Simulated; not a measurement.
# O6RhSr2Mo, PBE: a self-consistent calculation at fixed positions

Program: an electronic-structure code (development build), plane waves with its own PAW datasets. The cell is a known structure type with other elements put in, then strained and with its atoms displaced. It was generated, and needn't be a real material.

## Input

Lengths are in Å, energies in eV and positions fractional. Keys for the starting density, mixing and convergence are left out.

```yaml
crystal:
  lattice:
    - [-0.018679, 4.08383, 4.073975]
    - [4.157365, 0.026317, 4.028979]
    - [4.1614, 4.042868, 0.022282]
  atoms:
    - { symbol: O, position: [0.756553, 0.246824, 0.239833] }
    - { symbol: O, position: [0.243691, 0.739046, 0.239541] }
    - { symbol: O, position: [0.251564, 0.747904, 0.757528] }
    - { symbol: O, position: [0.741154, 0.245209, 0.748935] }
    - { symbol: O, position: [0.243711, 0.251187, 0.743593] }
    - { symbol: O, position: [0.736385, 0.755718, 0.252606] }
    - { symbol: Rh, position: [0.483464, 0.510938, 0.509003] }
    - { symbol: Sr, position: [0.251254, 0.25414, 0.240383] }
    - { symbol: Sr, position: [0.753879, 0.755832, 0.737554] }
    - { symbol: Mo, position: [0.015574, 0.983437, 0.014162] }
kpoints:
  mp_grid: { grid: [4, 4, 4], shift: [0.5, 0.0, 0.5] }
magnetization:
  spin_polarized: false
scf:
  occupations: { method: fermi_dirac }
  lower_state_search: "off"
hamiltonian:
  pseudopotentials: { kind: paw }
  xc: pbe
basis:
  ecutwfc: 420
```

## Result

- Free energy: -21857.1293 eV per cell, -2185.7129 eV per atom (its zero depends on the PAW datasets)
- Energy extrapolated to zero smearing: -21857.0344 eV per cell
- Valence electrons: 87
- k-points at the start of the run: 32
- Spin: not polarised

Electrons near each atom are the smooth valence density's integral over a sphere (radii in Å: O 0.95, Rh 1.40, Sr 1.40, Mo 1.40). The spheres may overlap, only waves up to 11 Å⁻¹ are summed, and the values aren't ionic charges.

| Atom | Electrons |
|---|---|
| O 1 | 5.62 |
| O 2 | 5.74 |
| O 3 | 5.66 |
| O 4 | 5.63 |
| O 5 | 5.67 |
| O 6 | 5.66 |
| Rh 7 | 16.55 |
| Sr 8 | 7.97 |
| Sr 9 | 7.97 |
| Mo 10 | 13.12 |

Long-wave Fourier components of the smooth valence density, as its integral over the cell times exp(-iG·r), in electrons:

| h k l | d, Å | Re | Im |
|---|---|---|---|
| 1 0 0 | 4.758 | -3.26 | -2.36 |
| 1 1 1 | 4.729 | -2.22 | -0.42 |
| 0 0 1 | 4.693 | -2.76 | -0.09 |
| 0 1 0 | 4.687 | -3.20 | 1.91 |
| 0 1 1 | 4.169 | 20.4 | -1.43 |
| 1 0 1 | 4.050 | 20.3 | -2.12 |
| 1 1 0 | 4.040 | 20.4 | 1.60 |
| 1 -1 0 | 2.910 | 17.3 | 1.57 |
| 1 0 -1 | 2.909 | 17.5 | 0.78 |
| 1 1 2 | 2.900 | 17.6 | -2.24 |
| 1 2 1 | 2.893 | 17.3 | 0.32 |
| 2 1 1 | 2.884 | 17.6 | -3.25 |
| 0 1 -1 | 2.837 | 16.9 | 0.63 |
| 1 -1 -1 | 2.510 | -4.26 | -2.75 |

This state isn't known to be the ground state.
